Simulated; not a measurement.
# O4Li4H4Hg4, r2SCAN: a self-consistent calculation at fixed positions

Program: an electronic-structure code (development build), plane waves with its own PAW datasets. The cell is a known structure type with other elements put in, at an estimated volume. It was generated, and needn't be a real material.

## Input

Lengths are in Å, energies in eV and positions fractional. Keys for the starting density, mixing and convergence are left out.

```yaml
crystal:
  lattice:
    - [4.955642, 0.0, 0.0]
    - [0.0, 5.911223, 0.0]
    - [0.0, 0.0, 6.846834]
  atoms:
    - { symbol: O, position: [0.5348, 0.0965, 0.1222] }
    - { symbol: O, position: [0.9652, 0.9035, 0.6222] }
    - { symbol: O, position: [0.0348, 0.4035, 0.8778] }
    - { symbol: O, position: [0.4652, 0.5965, 0.3778] }
    - { symbol: Li, position: [0.4099, 0.1076, 0.6233] }
    - { symbol: Li, position: [0.0901, 0.8924, 0.1233] }
    - { symbol: Li, position: [0.9099, 0.3924, 0.3767] }
    - { symbol: Li, position: [0.5901, 0.6076, 0.8767] }
    - { symbol: H, position: [0.3565, 0.0076, 0.1305] }
    - { symbol: H, position: [0.1435, 0.9924, 0.6305] }
    - { symbol: H, position: [0.8565, 0.4924, 0.8695] }
    - { symbol: H, position: [0.6435, 0.5076, 0.3695] }
    - { symbol: Hg, position: [0.2459, 0.5066, 0.6159] }
    - { symbol: Hg, position: [0.2541, 0.4934, 0.1159] }
    - { symbol: Hg, position: [0.7459, 0.9934, 0.3841] }
    - { symbol: Hg, position: [0.7541, 0.0066, 0.8841] }
kpoints:
  mp_grid: { grid: [4, 3, 3], shift: [0.0, 0.0, 0.0] }
magnetization:
  spin_polarized: false
scf:
  occupations: { method: fermi_dirac }
  lower_state_search: "off"
hamiltonian:
  pseudopotentials: { kind: paw }
  xc: r2scan
basis:
  ecutwfc: 500
```

## Result

- Free energy: -58456.1224 eV per cell, -3653.5076 eV per atom (its zero depends on the PAW datasets)
- Energy extrapolated to zero smearing: -58456.0661 eV per cell
- Valence electrons: 120
- k-points at the start of the run: 12
- Spin: not polarised

Electrons near each atom are the smooth valence density's integral over a sphere (radii in Å: O 0.95, Li 1.40, H 0.66, Hg 1.40). The spheres may overlap, only waves up to 11 Å⁻¹ are summed, and the values aren't ionic charges.

| Atom | Electrons |
|---|---|
| O 1 | 5.80 |
| O 2 | 5.80 |
| O 3 | 5.80 |
| O 4 | 5.80 |
| Li 5 | 3.11 |
| Li 6 | 3.11 |
| Li 7 | 3.11 |
| Li 8 | 3.11 |
| H 9 | 0.96 |
| H 10 | 0.96 |
| H 11 | 0.96 |
| H 12 | 0.96 |
| Hg 13 | 18.83 |
| Hg 14 | 18.83 |
| Hg 15 | 18.83 |
| Hg 16 | 18.83 |

Long-wave Fourier components of the smooth valence density, as its integral over the cell times exp(-iG·r), in electrons:

| h k l | d, Å | Re | Im |
|---|---|---|---|
| 0 1 1 | 4.474 | 0.00 | -6.48 |
| 0 1 -1 | 4.474 | 0.00 | -6.48 |
| 1 0 1 | 4.014 | 0.00 | 11.0 |
| 1 0 -1 | 4.014 | 0.00 | -11.0 |
| 1 1 0 | 3.798 | 0.00 | 56.8 |
| 1 -1 0 | 3.798 | 0.00 | 56.8 |
| 0 0 2 | 3.423 | 6.86 | 0.00 |
| 1 1 1 | 3.321 | -7.22 | -1.82 |
| 1 1 -1 | 3.321 | -7.22 | 1.82 |
| 1 -1 1 | 3.321 | -7.22 | 1.82 |
| 1 -1 -1 | 3.321 | -7.22 | -1.82 |
| 0 1 2 | 2.962 | 0.00 | 27.0 |
| 0 1 -2 | 2.962 | 0.00 | -27.0 |
| 0 2 0 | 2.956 | 58.8 | 0.00 |

This state isn't known to be the ground state.
